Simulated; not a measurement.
# Zr8O24Ba8, LDA +U: a self-consistent calculation at fixed positions

Program: an electronic-structure code (development build), plane waves with its own PAW datasets. The cell is a crystal's, with a point defect. It was generated, and needn't be a real material.

## Input

Lengths are in Å, energies in eV and positions fractional. Keys for the starting density, mixing and convergence are left out.

```yaml
crystal:
  lattice:
    - [8.39958481, 0.0, 0.0]
    - [0.0, 8.39958481, 0.0]
    - [0.0, 0.0, 8.39958481]
  atoms:
    - { symbol: Zr, position: [0.0, 0.0, 0.0] }
    - { symbol: Zr, position: [0.0, 0.0, 0.5] }
    - { symbol: Zr, position: [0.0, 0.5, 0.0] }
    - { symbol: Zr, position: [0.0, 0.5, 0.5] }
    - { symbol: Zr, position: [0.5, 0.0, 0.0] }
    - { symbol: Zr, position: [0.5, 0.0, 0.5] }
    - { symbol: Zr, position: [0.5, 0.5, 0.009059399] }
    - { symbol: Zr, position: [0.5, 0.5, 0.490940601] }
    - { symbol: O, position: [0.25, 0.0, 0.0] }
    - { symbol: O, position: [0.25, 0.0, 0.5] }
    - { symbol: O, position: [0.25, 0.5, 0.0] }
    - { symbol: O, position: [0.25, 0.5, 0.5] }
    - { symbol: O, position: [0.75, 0.0, 0.0] }
    - { symbol: O, position: [0.75, 0.0, 0.5] }
    - { symbol: O, position: [0.75, 0.5, 0.0] }
    - { symbol: O, position: [0.75, 0.5, 0.5] }
    - { symbol: O, position: [0.0, 0.25, 0.0] }
    - { symbol: O, position: [0.0, 0.25, 0.5] }
    - { symbol: O, position: [0.0, 0.75, 0.0] }
    - { symbol: O, position: [0.0, 0.75, 0.5] }
    - { symbol: O, position: [0.5, 0.25, 0.0] }
    - { symbol: O, position: [0.5, 0.25, 0.5] }
    - { symbol: O, position: [0.5, 0.75, 0.0] }
    - { symbol: O, position: [0.5, 0.75, 0.5] }
    - { symbol: O, position: [0.0, 0.0, 0.25] }
    - { symbol: O, position: [0.0, 0.0, 0.75] }
    - { symbol: O, position: [0.0, 0.5, 0.25] }
    - { symbol: O, position: [0.0, 0.5, 0.75] }
    - { symbol: O, position: [0.5, 0.0, 0.25] }
    - { symbol: O, position: [0.5, 0.0, 0.75] }
    - { symbol: O, position: [0.5, 0.5, 0.25] }
    - { symbol: O, position: [0.5, 0.5, 0.75], spin: 1.0 }
    - { symbol: Ba, position: [0.25, 0.25, 0.25] }
    - { symbol: Ba, position: [0.25, 0.25, 0.75] }
    - { symbol: Ba, position: [0.25, 0.75, 0.25] }
    - { symbol: Ba, position: [0.25, 0.75, 0.75] }
    - { symbol: Ba, position: [0.75, 0.25, 0.25] }
    - { symbol: Ba, position: [0.75, 0.25, 0.75] }
    - { symbol: Ba, position: [0.75, 0.75, 0.25] }
    - { symbol: Ba, position: [0.75, 0.75, 0.75] }
kpoints:
  mp_grid: { grid: [2, 2, 2], shift: [0.5, 0.5, 0.5] }
magnetization:
  spin_polarized: true
scf:
  occupations: { method: fermi_dirac }
hamiltonian:
  pseudopotentials: { kind: paw }
  xc: lda
  hubbard:
    projectors: all-electron-ortho-atomic
    sites: [{ species: O, l: p, u_eff: 7.37 }]
basis:
  ecutwfc: 420
total_charge: 1
```

## Result

- Free energy: -92204.7094 eV per cell, -2305.1177 eV per atom (its zero depends on the PAW datasets)
- Energy extrapolated to zero smearing: -92204.7091 eV per cell
- Valence electrons: 319
- k-points at the start of the run: 4 (the crystal's symmetry wasn't imposed)
- Spin: collinear

Electrons near each atom are the smooth valence density's integral over a sphere (radii in Å: Zr 1.40, O 0.95, Ba 1.40). The spheres may overlap, only waves up to 11 Å⁻¹ are summed, and the values aren't ionic charges. The spin moments are the program's own, from other spheres that don't overlap.

| Atom | Electrons | Spin moment, μB |
|---|---|---|
| Zr 1 | 10.25 | 0.00 |
| Zr 2 | 10.25 | 0.00 |
| Zr 3 | 10.25 | 0.00 |
| Zr 4 | 10.25 | 0.00 |
| Zr 5 | 10.25 | 0.00 |
| Zr 6 | 10.25 | 0.00 |
| Zr 7 | 10.29 | -0.01 |
| Zr 8 | 10.29 | -0.01 |
| O 9 | 5.79 | 0.00 |
| O 10 | 5.79 | 0.00 |
| O 11 | 5.78 | 0.00 |
| O 12 | 5.78 | 0.00 |
| O 13 | 5.79 | 0.00 |
| O 14 | 5.79 | 0.00 |
| O 15 | 5.78 | 0.00 |
| O 16 | 5.78 | 0.00 |
| O 17 | 5.79 | 0.00 |
| O 18 | 5.79 | 0.00 |
| O 19 | 5.79 | 0.00 |
| O 20 | 5.79 | 0.00 |
| O 21 | 5.78 | 0.03 |
| O 22 | 5.78 | 0.03 |
| O 23 | 5.78 | 0.03 |
| O 24 | 5.78 | 0.03 |
| O 25 | 5.79 | 0.00 |
| O 26 | 5.78 | 0.01 |
| O 27 | 5.79 | 0.00 |
| O 28 | 5.79 | 0.00 |
| O 29 | 5.78 | 0.00 |
| O 30 | 5.79 | 0.01 |
| O 31 | 5.83 | 0.00 |
| O 32 | 5.52 | 0.80 |
| Ba 33 | 7.33 | 0.00 |
| Ba 34 | 7.32 | 0.00 |
| Ba 35 | 7.33 | 0.00 |
| Ba 36 | 7.32 | 0.00 |
| Ba 37 | 7.33 | 0.00 |
| Ba 38 | 7.32 | 0.00 |
| Ba 39 | 7.33 | 0.00 |
| Ba 40 | 7.32 | 0.00 |

Long-wave Fourier components of the smooth valence density, as its integral over the cell times exp(-iG·r), in electrons:

| h k l | d, Å | Re | Im |
|---|---|---|---|
| 0 0 1 | 8.400 | 0.00 | -1.39 |
| 0 1 0 | 8.400 | 0.27 | 0.00 |
| 1 0 0 | 8.400 | 0.33 | 0.00 |
| 0 1 1 | 5.939 | 0.00 | 1.29 |
| 0 1 -1 | 5.939 | 0.00 | -1.29 |
| 1 0 1 | 5.939 | 0.00 | 1.30 |
| 1 0 -1 | 5.939 | 0.00 | -1.30 |
| 1 1 0 | 5.939 | -0.31 | 0.00 |
| 1 -1 0 | 5.939 | -0.31 | 0.00 |
| 1 1 1 | 4.849 | 0.00 | -1.24 |
| 1 1 -1 | 4.849 | 0.00 | 1.24 |
| 1 -1 1 | 4.849 | 0.00 | -1.24 |
| 1 -1 -1 | 4.849 | 0.00 | 1.24 |
| 0 0 2 | 4.200 | 61.6 | 0.00 |

This state isn't known to be the ground state.
